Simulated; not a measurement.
# Dy3Pd3Tl3, a composed functional: a self-consistent calculation at fixed positions

Program: an electronic-structure code (development build), plane waves with its own PAW datasets. The cell is disordered. It was generated, and needn't be a real material.

## Input

Lengths are in Å, energies in eV and positions fractional. Keys for the starting density, mixing and convergence are left out.

```yaml
crystal:
  lattice:
    - [6.077519, -0.122447, 0.941899]
    - [0.261799, 5.717032, 0.413563]
    - [0.290198, 1.532098, 6.365784]
  atoms:
    - { symbol: Dy, position: [0.421464, 0.394137, 0.770052] }
    - { symbol: Dy, position: [0.916799, 0.172792, 0.734978] }
    - { symbol: Dy, position: [0.354922, 0.975514, 0.521642] }
    - { symbol: Pd, position: [0.616383, 0.986817, 0.124243] }
    - { symbol: Tl, position: [0.804023, 0.767959, 0.560464] }
    - { symbol: Tl, position: [0.834255, 0.567574, 0.165302] }
    - { symbol: Tl, position: [0.179917, 0.568151, 0.394149] }
    - { symbol: Pd, position: [0.001671, 0.114482, 0.196457] }
    - { symbol: Pd, position: [0.275913, 0.856486, 0.990673] }
kpoints:
  mp_grid: { grid: [3, 4, 3], shift: [0.5, 0.0, 0.5] }
magnetization:
  spin_polarized: false
scf:
  occupations: { method: fermi_dirac }
  lower_state_search: "off"
hamiltonian:
  pseudopotentials: { kind: paw }
  xc: { exchange: { slater: 0.32, rpw86: 0.68 }, correlation: pbe }
basis:
  ecutwfc: 420
```

## Result

- Free energy: -86621.1691 eV per cell, -9624.5743 eV per atom (its zero depends on the PAW datasets)
- Energy extrapolated to zero smearing: -86620.0065 eV per cell
- Valence electrons: 153
- k-points at the start of the run: 19
- Spin: not polarised

Electrons near each atom are the smooth valence density's integral over a sphere (radii in Å: Dy 1.40, Pd 1.40, Tl 1.40). The spheres may overlap, only waves up to 11 Å⁻¹ are summed, and the values aren't ionic charges.

| Atom | Electrons |
|---|---|
| Dy 1 | 17.93 |
| Dy 2 | 18.00 |
| Dy 3 | 18.02 |
| Pd 4 | 17.34 |
| Tl 5 | 11.53 |
| Tl 6 | 11.35 |
| Tl 7 | 11.57 |
| Pd 8 | 17.29 |
| Pd 9 | 17.33 |

Long-wave Fourier components of the smooth valence density, as its integral over the cell times exp(-iG·r), in electrons:

| h k l | d, Å | Re | Im |
|---|---|---|---|
| 0 0 1 | 6.133 | 2.89 | -0.66 |
| 1 0 0 | 6.040 | 4.38 | -8.76 |
| 0 1 0 | 5.463 | 30.5 | -0.41 |
| 0 1 1 | 4.882 | 24.2 | -13.2 |
| 1 0 1 | 4.769 | 4.91 | -7.68 |
| 1 -1 0 | 4.098 | -6.97 | 9.65 |
| 1 1 1 | 4.059 | 9.07 | 14.4 |
| 1 1 0 | 4.007 | 4.74 | -11.1 |
| 1 0 -1 | 3.952 | -9.24 | 17.8 |
| 1 -1 -1 | 3.580 | -7.44 | -11.1 |
| 0 1 -1 | 3.576 | -8.49 | 6.97 |
| 1 -1 1 | 3.257 | -3.42 | 19.1 |
| 0 1 2 | 3.107 | 18.8 | 16.0 |
| 0 0 2 | 3.067 | -6.68 | -24.8 |

This state isn't known to be the ground state.
